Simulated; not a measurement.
# Na4Sb12As, r2SCAN: a self-consistent calculation at fixed positions

Program: an electronic-structure code (development build), plane waves with its own PAW datasets. The cell is a crystal's, with a point defect. It was generated, and needn't be a real material.

## Input

Lengths are in Å, energies in eV and positions fractional. Keys for the starting density, mixing and convergence are left out.

```yaml
crystal:
  lattice:
    - [5.579368, -0.00863, -5.581492]
    - [-0.006278, 11.146596, 0.010982]
    - [5.565702, 0.002352, 5.567826]
  atoms:
    - { symbol: Na, position: [0.01556, 0.994906, 0.986621] }
    - { symbol: Na, position: [0.996975, 0.501729, 0.011203] }
    - { symbol: Na, position: [0.483677, 0.000974, 0.502674] }
    - { symbol: Na, position: [0.518613, 0.497131, 0.49523] }
    - { symbol: Sb, position: [0.240748, 0.994639, 0.250419] }
    - { symbol: Sb, position: [0.252133, 0.483943, 0.227211] }
    - { symbol: Sb, position: [0.734581, 0.99772, 0.747384] }
    - { symbol: Sb, position: [0.748316, 0.496497, 0.751571] }
    - { symbol: Sb, position: [0.998099, 0.246535, 0.985783] }
    - { symbol: Sb, position: [0.01147, 0.746941, 0.013512] }
    - { symbol: Sb, position: [0.503817, 0.258615, 0.484396] }
    - { symbol: Sb, position: [0.498812, 0.748795, 0.497949] }
    - { symbol: Sb, position: [0.256744, 0.003224, 0.776922] }
    - { symbol: Sb, position: [0.265792, 0.49799, 0.754261] }
    - { symbol: Sb, position: [0.761541, 0.005277, 0.253368] }
    - { symbol: Sb, position: [0.759642, 0.515186, 0.267585] }
    - { symbol: As, position: [0.006726, 0.272789, 0.569306] }
kpoints:
  mp_grid: { grid: [3, 2, 3], shift: [0.0, 0.5, 0.5] }
magnetization:
  spin_polarized: false
scf:
  occupations: { method: fermi_dirac }
  lower_state_search: "off"
hamiltonian:
  pseudopotentials: { kind: paw }
  xc: r2scan
basis:
  ecutwfc: 500
```

## Result

- Free energy: -88790.8452 eV per cell, -5222.9909 eV per atom (its zero depends on the PAW datasets)
- Energy extrapolated to zero smearing: -88790.6048 eV per cell
- Valence electrons: 231
- k-points at the start of the run: 9
- Spin: not polarised

Electrons near each atom are the smooth valence density's integral over a sphere (radii in Å: Na 1.40, Sb 1.40, As 1.40). The spheres may overlap, only waves up to 11 Å⁻¹ are summed, and the values aren't ionic charges.

| Atom | Electrons |
|---|---|
| Na 1 | 8.72 |
| Na 2 | 8.67 |
| Na 3 | 8.61 |
| Na 4 | 8.72 |
| Sb 5 | 12.85 |
| Sb 6 | 12.84 |
| Sb 7 | 12.82 |
| Sb 8 | 12.84 |
| Sb 9 | 12.83 |
| Sb 10 | 12.84 |
| Sb 11 | 12.84 |
| Sb 12 | 12.83 |
| Sb 13 | 12.87 |
| Sb 14 | 12.81 |
| Sb 15 | 12.81 |
| Sb 16 | 12.87 |
| As 17 | 13.44 |

Long-wave Fourier components of the smooth valence density, as its integral over the cell times exp(-iG·r), in electrons:

| h k l | d, Å | Re | Im |
|---|---|---|---|
| 0 1 0 | 11.147 | -2.78 | -14.8 |
| 1 0 0 | 7.892 | 13.0 | -1.74 |
| 0 0 1 | 7.873 | -10.1 | 4.45 |
| 1 -1 0 | 6.448 | 0.59 | 9.89 |
| 1 1 0 | 6.434 | -1.48 | -15.5 |
| 0 1 1 | 6.432 | 10.6 | 12.7 |
| 0 1 -1 | 6.429 | -3.92 | 11.7 |
| 1 0 -1 | 5.575 | 69.3 | -8.97 |
| 0 2 0 | 5.573 | 68.8 | 5.24 |
| 1 0 1 | 5.572 | 69.5 | -5.27 |
| 1 -1 -1 | 4.990 | 8.47 | -7.76 |
| 1 -1 1 | 4.987 | -8.60 | -12.2 |
| 1 1 1 | 4.982 | 10.3 | 12.7 |
| 1 1 -1 | 4.982 | -6.35 | 13.5 |

This state isn't known to be the ground state.
